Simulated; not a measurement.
# Ta2Ho4, r2SCAN: a self-consistent calculation at fixed positions

Program: an electronic-structure code (development build), plane waves with its own PAW datasets. The cell is a known structure type with other elements put in, at an estimated volume. It was generated, and needn't be a real material.

## Input

Lengths are in Å, energies in eV and positions fractional. Keys for the starting density, mixing and convergence are left out.

```yaml
crystal:
  lattice:
    - [0.0, 4.171364, 4.171364]
    - [4.171364, 0.0, 4.171364]
    - [4.171364, 4.171364, 0.0]
  atoms:
    - { symbol: Ta, position: [0.0, 0.0, 0.0] }
    - { symbol: Ta, position: [0.25, 0.25, 0.25] }
    - { symbol: Ho, position: [0.625, 0.625, 0.625] }
    - { symbol: Ho, position: [0.125, 0.625, 0.625] }
    - { symbol: Ho, position: [0.625, 0.625, 0.125] }
    - { symbol: Ho, position: [0.625, 0.125, 0.625] }
kpoints:
  mp_grid: { grid: [4, 4, 4], shift: [0.0, 0.0, 0.0] }
magnetization:
  spin_polarized: false
scf:
  occupations: { method: fermi_dirac, width: 0.1282 }
  lower_state_search: "off"
hamiltonian:
  pseudopotentials: { kind: paw }
  xc: r2scan
basis:
  ecutwfc: 500
```

## Result

- Free energy: -65195.1334 eV per cell, -10865.8556 eV per atom (its zero depends on the PAW datasets)
- Energy extrapolated to zero smearing: -65194.1987 eV per cell
- Valence electrons: 110
- k-points at the start of the run: 8
- Spin: not polarised

Electrons near each atom are the smooth valence density's integral over a sphere (radii in Å: Ta 1.40, Ho 1.40). The spheres may overlap, only waves up to 11 Å⁻¹ are summed, and the values aren't ionic charges.

| Atom | Electrons |
|---|---|
| Ta 1 | 10.72 |
| Ta 2 | 10.72 |
| Ho 3 | 19.23 |
| Ho 4 | 19.23 |
| Ho 5 | 19.23 |
| Ho 6 | 19.23 |

Long-wave Fourier components of the smooth valence density, as its integral over the cell times exp(-iG·r), in electrons:

| h k l | d, Å | Re | Im |
|---|---|---|---|
| 0 0 1 | 4.817 | -14.7 | 14.7 |
| 0 1 0 | 4.817 | -14.7 | 14.7 |
| 1 0 0 | 4.817 | -14.7 | 14.7 |
| 1 1 1 | 4.817 | -14.7 | -14.7 |
| 1 2 1 | 2.950 | 12.7 | 0.00 |
| 2 1 1 | 2.950 | 12.7 | 0.00 |
| 0 1 -1 | 2.950 | 12.7 | 0.00 |
| 1 0 -1 | 2.950 | 12.7 | 0.00 |
| 1 1 2 | 2.950 | 12.7 | 0.00 |
| 1 -1 0 | 2.950 | 12.7 | 0.00 |
| 1 1 -1 | 2.515 | 21.7 | -21.7 |
| 1 2 0 | 2.515 | 21.7 | 21.7 |
| 1 2 2 | 2.515 | 21.7 | -21.7 |
| 2 1 0 | 2.515 | 21.7 | 21.7 |

A later search on this cell and these settings reached a state 74 meV per atom lower, so the state above isn't the ground state.
